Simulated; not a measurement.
# BrBi2O4YbS, r2SCAN: a self-consistent calculation at fixed positions

Program: an electronic-structure code (development build), plane waves with its own PAW datasets. The cell is a crystal's, with a point defect. It was generated, and needn't be a real material.

## Input

Lengths are in Å, energies in eV and positions fractional. Keys for the starting density, mixing and convergence are left out.

```yaml
crystal:
  lattice:
    - [4.094237, -0.061614, 0.032252]
    - [-0.061614, 4.133257, -0.01101]
    - [0.076505, -0.026118, 9.785433]
  atoms:
    - { symbol: Br, position: [0.970586, 0.977245, 0.510904] }
    - { symbol: Bi, position: [0.515676, 0.437515, 0.740316] }
    - { symbol: Bi, position: [0.531114, 0.494991, 0.275362] }
    - { symbol: O, position: [0.465755, 0.001838, 0.857611] }
    - { symbol: O, position: [0.021775, 0.506657, 0.848412] }
    - { symbol: O, position: [0.523277, 0.027852, 0.158037] }
    - { symbol: O, position: [0.02383, 0.530594, 0.144303] }
    - { symbol: Yb, position: [0.977185, 0.988906, 0.999737] }
    - { symbol: S, position: [0.90914, 0.970435, 0.286127] }
kpoints:
  mp_grid: { grid: [5, 4, 2], shift: [0.5, 0.5, 0.0] }
magnetization:
  spin_polarized: false
scf:
  occupations: { method: fermi_dirac }
  lower_state_search: standard
hamiltonian:
  pseudopotentials: { kind: paw }
  xc: r2scan
basis:
  ecutwfc: 500
```

## Result

- Free energy: -44600.5220 eV per cell, -4955.6136 eV per atom (its zero depends on the PAW datasets)
- Energy extrapolated to zero smearing: -44600.3977 eV per cell
- Valence electrons: 91
- k-points at the start of the run: 20
- Spin: not polarised

Electrons near each atom are the smooth valence density's integral over a sphere (radii in Å: Br 1.40, Bi 1.40, O 0.95, Yb 1.40, S 1.32). The spheres may overlap, only waves up to 11 Å⁻¹ are summed, and the values aren't ionic charges.

| Atom | Electrons |
|---|---|
| Br 1 | 6.21 |
| Bi 2 | 12.61 |
| Bi 3 | 12.73 |
| O 4 | 5.64 |
| O 5 | 5.61 |
| O 6 | 5.66 |
| O 7 | 5.62 |
| Yb 8 | 21.87 |
| S 9 | 5.61 |

Long-wave Fourier components of the smooth valence density, as its integral over the cell times exp(-iG·r), in electrons:

| h k l | d, Å | Re | Im |
|---|---|---|---|
| 0 0 1 | 9.784 | 26.1 | -4.93 |
| 0 0 2 | 4.892 | -7.15 | 3.72 |
| 0 1 0 | 4.132 | 7.51 | -1.30 |
| 1 0 0 | 4.093 | 6.42 | 6.64 |
| 0 1 -1 | 3.813 | 11.9 | 3.87 |
| 0 1 1 | 3.800 | 19.5 | -1.83 |
| 1 0 1 | 3.797 | 20.2 | -2.42 |
| 1 0 -1 | 3.755 | 11.9 | 2.21 |
| 0 0 3 | 3.261 | 3.58 | 3.04 |
| 0 1 -2 | 3.164 | 33.1 | 4.87 |
| 1 0 2 | 3.163 | 34.1 | -1.59 |
| 0 1 2 | 3.149 | 32.0 | 4.20 |
| 1 0 -2 | 3.115 | 32.8 | 0.87 |
| 1 -1 0 | 2.952 | 17.6 | -3.99 |

This state isn't known to be the ground state.
